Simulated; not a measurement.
# Rh4Ti4As4, PBE: a self-consistent calculation at fixed positions

Program: an electronic-structure code (development build), plane waves with its own PAW datasets. The cell is disordered. It was generated, and needn't be a real material.

## Input

Lengths are in Å, energies in eV and positions fractional. Keys for the starting density, mixing and convergence are left out.

```yaml
crystal:
  lattice:
    - [5.879507, -0.349767, -0.465116]
    - [-0.461951, 6.387104, 0.178631]
    - [-0.093553, 0.34664, 5.40175]
  atoms:
    - { symbol: Rh, position: [0.587213, 0.045128, 0.903051] }
    - { symbol: Rh, position: [0.353767, 0.363074, 0.873319] }
    - { symbol: Rh, position: [0.313929, 0.793479, 0.172559] }
    - { symbol: Rh, position: [0.996494, 0.104856, 0.731342] }
    - { symbol: Ti, position: [0.168669, 0.727733, 0.636307] }
    - { symbol: Ti, position: [0.751289, 0.46343, 0.172929] }
    - { symbol: Ti, position: [0.808023, 0.873552, 0.316571] }
    - { symbol: Ti, position: [0.190383, 0.18022, 0.296587] }
    - { symbol: As, position: [0.603989, 0.155946, 0.464477] }
    - { symbol: As, position: [0.788782, 0.753136, 0.816052] }
    - { symbol: As, position: [0.784581, 0.408516, 0.720146] }
    - { symbol: As, position: [0.480743, 0.542337, 0.484176] }
kpoints:
  mp_grid: { grid: [3, 3, 4], shift: [0.5, 0.0, 0.5] }
magnetization:
  spin_polarized: false
scf:
  occupations: { method: fermi_dirac }
  lower_state_search: "off"
hamiltonian:
  pseudopotentials: { kind: paw }
  xc: pbe
basis:
  ecutwfc: 420
```

## Result

- Free energy: -55033.0559 eV per cell, -4586.0880 eV per atom (its zero depends on the PAW datasets)
- Energy extrapolated to zero smearing: -55032.8301 eV per cell
- Valence electrons: 176
- k-points at the start of the run: 18
- Spin: not polarised

Electrons near each atom are the smooth valence density's integral over a sphere (radii in Å: Rh 1.40, Ti 1.40, As 1.40). The spheres may overlap, only waves up to 11 Å⁻¹ are summed, and the values aren't ionic charges.

| Atom | Electrons |
|---|---|
| Rh 1 | 16.49 |
| Rh 2 | 16.35 |
| Rh 3 | 16.17 |
| Rh 4 | 16.44 |
| Ti 5 | 10.83 |
| Ti 6 | 11.03 |
| Ti 7 | 10.98 |
| Ti 8 | 10.78 |
| As 9 | 14.59 |
| As 10 | 14.58 |
| As 11 | 14.80 |
| As 12 | 14.64 |

Long-wave Fourier components of the smooth valence density, as the integral over the cell of the density times exp(-iG·r), in electrons:

| h k l | d, Å | Re | Im |
|---|---|---|---|
| 0 1 0 | 6.329 | 4.44 | -5.90 |
| 1 0 0 | 5.833 | -17.8 | 16.1 |
| 0 0 1 | 5.369 | -4.30 | 20.7 |
| 1 -1 0 | 4.584 | 7.59 | -5.32 |
| 0 1 1 | 4.268 | 16.7 | -1.91 |
| 1 0 -1 | 4.137 | 12.1 | -13.4 |
| 1 1 0 | 4.045 | 13.5 | 7.04 |
| 0 1 -1 | 3.940 | -6.82 | 6.45 |
| 1 0 1 | 3.787 | -15.9 | 8.54 |
| 1 -1 -1 | 3.730 | -1.94 | -7.07 |
| 1 -1 1 | 3.285 | -4.35 | 6.13 |
| 1 1 -1 | 3.246 | -9.00 | -0.76 |
| 1 1 1 | 3.216 | -33.0 | -2.09 |
| 0 2 0 | 3.164 | -5.47 | -2.03 |

This state isn't known to be the ground state.
